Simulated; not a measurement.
# InLi2Au, a composed functional: a self-consistent calculation at fixed positions

Program: an electronic-structure code (development build), plane waves with its own PAW datasets. The cell is strained, with displaced atoms. It was generated, and needn't be a real material.

## Input

Lengths are in Å, energies in eV and positions fractional. Keys for the starting density, mixing and convergence are left out.

```yaml
crystal:
  lattice:
    - [-0.105299, 3.260616, 3.241415]
    - [3.292264, -0.104368, 3.240483]
    - [3.353719, 3.321138, -0.165822]
  atoms:
    - { symbol: In, position: [0.951231, 0.949016, 0.06734] }
    - { symbol: Li, position: [0.308278, 0.189991, 0.216151] }
    - { symbol: Au, position: [0.739881, 0.720237, 0.782131] }
    - { symbol: Li, position: [0.552701, 0.50419, 0.485065] }
kpoints:
  mp_grid: { grid: [5, 5, 5], shift: [0.5, 0.5, 0.5] }
magnetization:
  spin_polarized: false
scf:
  occupations: { method: fermi_dirac }
  lower_state_search: "off"
hamiltonian:
  pseudopotentials: { kind: paw }
  xc: { exchange: r2scan, correlation: pbe }
basis:
  ecutwfc: 500
```

## Result

- Free energy: -19184.8389 eV per cell, -4796.2097 eV per atom (its zero depends on the PAW datasets)
- Energy extrapolated to zero smearing: -19184.8145 eV per cell
- Valence electrons: 38
- k-points at the start of the run: 63
- Spin: not polarised

Electrons near each atom are the smooth valence density's integral over a sphere (radii in Å: In 1.40, Li 1.40, Au 1.40). The spheres may overlap, only waves up to 11 Å⁻¹ are summed, and the values aren't ionic charges.

| Atom | Electrons |
|---|---|
| In 1 | 11.49 |
| Li 2 | 2.67 |
| Au 3 | 17.85 |
| Li 4 | 2.68 |

Long-wave Fourier components of the smooth valence density, as its integral over the cell times exp(-iG·r), in electrons:

| h k l | d, Å | Re | Im |
|---|---|---|---|
| 0 0 1 | 3.975 | 9.67 | 7.95 |
| 0 1 0 | 3.880 | 4.71 | 14.9 |
| 1 0 0 | 3.879 | 5.04 | 15.6 |
| 1 1 1 | 3.720 | 6.95 | -9.44 |
| 0 1 1 | 3.372 | -4.28 | -1.63 |
| 1 0 1 | 3.340 | -4.50 | 0.65 |
| 1 1 0 | 3.318 | -5.82 | 0.95 |
| 1 0 -1 | 2.427 | 16.3 | 4.93 |
| 0 1 -1 | 2.415 | 16.2 | 7.67 |
| 1 -1 0 | 2.391 | 17.8 | -2.77 |
| 1 1 2 | 2.355 | 17.6 | -2.24 |
| 1 2 1 | 2.308 | 16.3 | 5.34 |
| 2 1 1 | 2.297 | 16.4 | 2.63 |
| 1 1 -1 | 2.059 | -2.44 | 10.1 |

This state isn't known to be the ground state.
